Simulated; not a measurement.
# Pb2Ti2O6, r2SCAN: a self-consistent calculation at fixed positions

Program: an electronic-structure code (development build), plane waves with its own PAW datasets. The cell is a known structure type with other elements put in, then strained and with its atoms displaced. It was generated, and needn't be a real material.

## Input

Lengths are in Å, energies in eV and positions fractional. Keys for the starting density, mixing and convergence are left out.

```yaml
crystal:
  lattice:
    - [2.514202, -1.828773, -4.51002]
    - [-0.080467, 3.071517, -4.549711]
    - [3.673491, 1.730783, 4.551478]
  atoms:
    - { symbol: Pb, position: [0.32289, 0.355724, 0.025974] }
    - { symbol: Pb, position: [0.669034, 0.653831, 0.958434] }
    - { symbol: Ti, position: [0.158208, 0.15591, 0.48133] }
    - { symbol: Ti, position: [0.841715, 0.854754, 0.567028] }
    - { symbol: O, position: [0.514913, 0.980858, 0.758067] }
    - { symbol: O, position: [0.265282, 0.545783, 0.761122] }
    - { symbol: O, position: [0.960259, 0.266381, 0.7671] }
    - { symbol: O, position: [0.438851, 0.034826, 0.230246] }
    - { symbol: O, position: [0.738073, 0.454897, 0.220007] }
    - { symbol: O, position: [0.027756, 0.734679, 0.215834] }
kpoints:
  mp_grid: { grid: [4, 4, 4], shift: [0.5, 0.0, 0.5] }
magnetization:
  spin_polarized: false
scf:
  occupations: { method: cold, width: 0.0296 }
  lower_state_search: "off"
hamiltonian:
  pseudopotentials: { kind: paw }
  xc: r2scan
basis:
  ecutwfc: 500
```

## Result

- Free energy: -32259.7504 eV per cell, -3225.9750 eV per atom (its zero depends on the PAW datasets)
- Energy extrapolated to zero smearing: -32259.7502 eV per cell
- Valence electrons: 88
- k-points at the start of the run: 32
- Spin: not polarised

Electrons near each atom are the smooth valence density's integral over a sphere (radii in Å: Pb 1.40, Ti 1.40, O 0.95). The spheres may overlap, only waves up to 11 Å⁻¹ are summed, and the values aren't ionic charges.

| Atom | Electrons |
|---|---|
| Pb 1 | 12.46 |
| Pb 2 | 12.44 |
| Ti 3 | 10.75 |
| Ti 4 | 10.53 |
| O 5 | 5.75 |
| O 6 | 5.69 |
| O 7 | 5.79 |
| O 8 | 5.64 |
| O 9 | 5.65 |
| O 10 | 5.75 |

Long-wave Fourier components of the smooth valence density, as the integral over the cell of the density times exp(-iG·r), in electrons:

| h k l | d, Å | Re | Im |
|---|---|---|---|
| 0 0 1 | 5.197 | 6.89 | 3.99 |
| 1 0 0 | 4.609 | -0.29 | -1.37 |
| 1 1 -1 | 4.535 | -1.77 | 1.37 |
| 0 1 0 | 4.527 | -2.15 | -0.50 |
| 0 1 -1 | 4.151 | -20.0 | 0.20 |
| 1 1 0 | 4.034 | -19.9 | -0.79 |
| 1 0 -1 | 4.015 | -15.2 | 0.14 |
| 1 0 1 | 3.069 | -14.9 | 0.79 |
| 1 1 -2 | 3.017 | -18.2 | -1.22 |
| 0 1 1 | 2.967 | -17.7 | 2.07 |
| 1 -1 0 | 2.770 | 15.1 | -0.40 |
| 1 2 -1 | 2.744 | 16.6 | 0.57 |
| 2 1 -1 | 2.738 | 14.6 | 0.89 |
| 0 1 -2 | 2.660 | -2.81 | 0.87 |

This state isn't known to be the ground state.
